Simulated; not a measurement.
# O6Au4, r2SCAN: a self-consistent calculation at fixed positions

Program: an electronic-structure code (development build), plane waves with its own PAW datasets. The cell is a slab in vacuum. It was generated, and needn't be a real material.

## Input

Lengths are in Å, energies in eV and positions fractional. Keys for the starting density, mixing and convergence are left out.

```yaml
crystal:
  lattice:
    - [6.897516, 0.0, 0.0]
    - [1.469554, 7.57349, 0.0]
    - [0.0, 0.0, 10.981071]
  atoms:
    - { symbol: O, position: [0.957938, 0.717362, 0.195533] }
    - { symbol: O, position: [0.495048, 0.472242, 0.030671] }
    - { symbol: O, position: [0.13593, 0.305608, 0.102356] }
    - { symbol: O, position: [0.778171, 0.234865, 0.205692] }
    - { symbol: O, position: [0.308045, 0.777707, 0.128299] }
    - { symbol: O, position: [0.647802, 0.929632, 0.07162] }
    - { symbol: Au, position: [0.855553, 0.955722, 0.204246] }
    - { symbol: Au, position: [0.073723, 0.668689, 0.041652] }
    - { symbol: Au, position: [0.58536, 0.682907, 0.055012] }
    - { symbol: Au, position: [0.387665, 0.121866, 0.080516] }
kpoints:
  mp_grid: { grid: [3, 3, 1], shift: [0.5, 0.0, 0.0] }
magnetization:
  spin_polarized: false
scf:
  occupations: { method: fermi_dirac }
  lower_state_search: "off"
hamiltonian:
  pseudopotentials: { kind: paw }
  xc: r2scan
basis:
  ecutwfc: 500
```

## Result

- Free energy: -56038.2846 eV per cell, -5603.8285 eV per atom (its zero depends on the PAW datasets)
- Energy extrapolated to zero smearing: -56038.0586 eV per cell
- Valence electrons: 112
- k-points at the start of the run: 5
- Spin: not polarised

Electrons near each atom are the smooth valence density's integral over a sphere (radii in Å: O 0.95, Au 1.40). The spheres may overlap, only waves up to 11 Å⁻¹ are summed, and the values aren't ionic charges.

| Atom | Electrons |
|---|---|
| O 1 | 5.70 |
| O 2 | 5.46 |
| O 3 | 5.31 |
| O 4 | 5.28 |
| O 5 | 5.41 |
| O 6 | 5.59 |
| Au 7 | 18.01 |
| Au 8 | 17.78 |
| Au 9 | 18.00 |
| Au 10 | 17.64 |

Long-wave Fourier components of the smooth valence density, as the integral over the cell of the density times exp(-iG·r), in electrons:

| h k l | d, Å | Re | Im |
|---|---|---|---|
| 0 0 1 | 10.981 | 79.1 | -59.9 |
| 0 1 0 | 7.574 | 11.4 | 24.9 |
| 1 0 0 | 6.771 | -2.88 | 5.27 |
| 0 1 1 | 6.234 | 8.02 | 3.77 |
| 0 1 -1 | 6.234 | -10.2 | 37.1 |
| 1 0 1 | 5.764 | -1.68 | -12.8 |
| 1 0 -1 | 5.764 | -22.2 | 0.96 |
| 1 1 0 | 5.606 | -9.50 | 19.3 |
| 0 0 2 | 5.490 | 22.3 | -64.3 |
| 1 1 1 | 4.993 | 1.74 | 7.33 |
| 1 1 -1 | 4.993 | -28.8 | 6.12 |
| 1 -1 0 | 4.629 | 7.24 | 0.23 |
| 0 1 2 | 4.445 | -8.07 | 2.25 |
| 0 1 -2 | 4.445 | -30.0 | 22.0 |

This state isn't known to be the ground state.
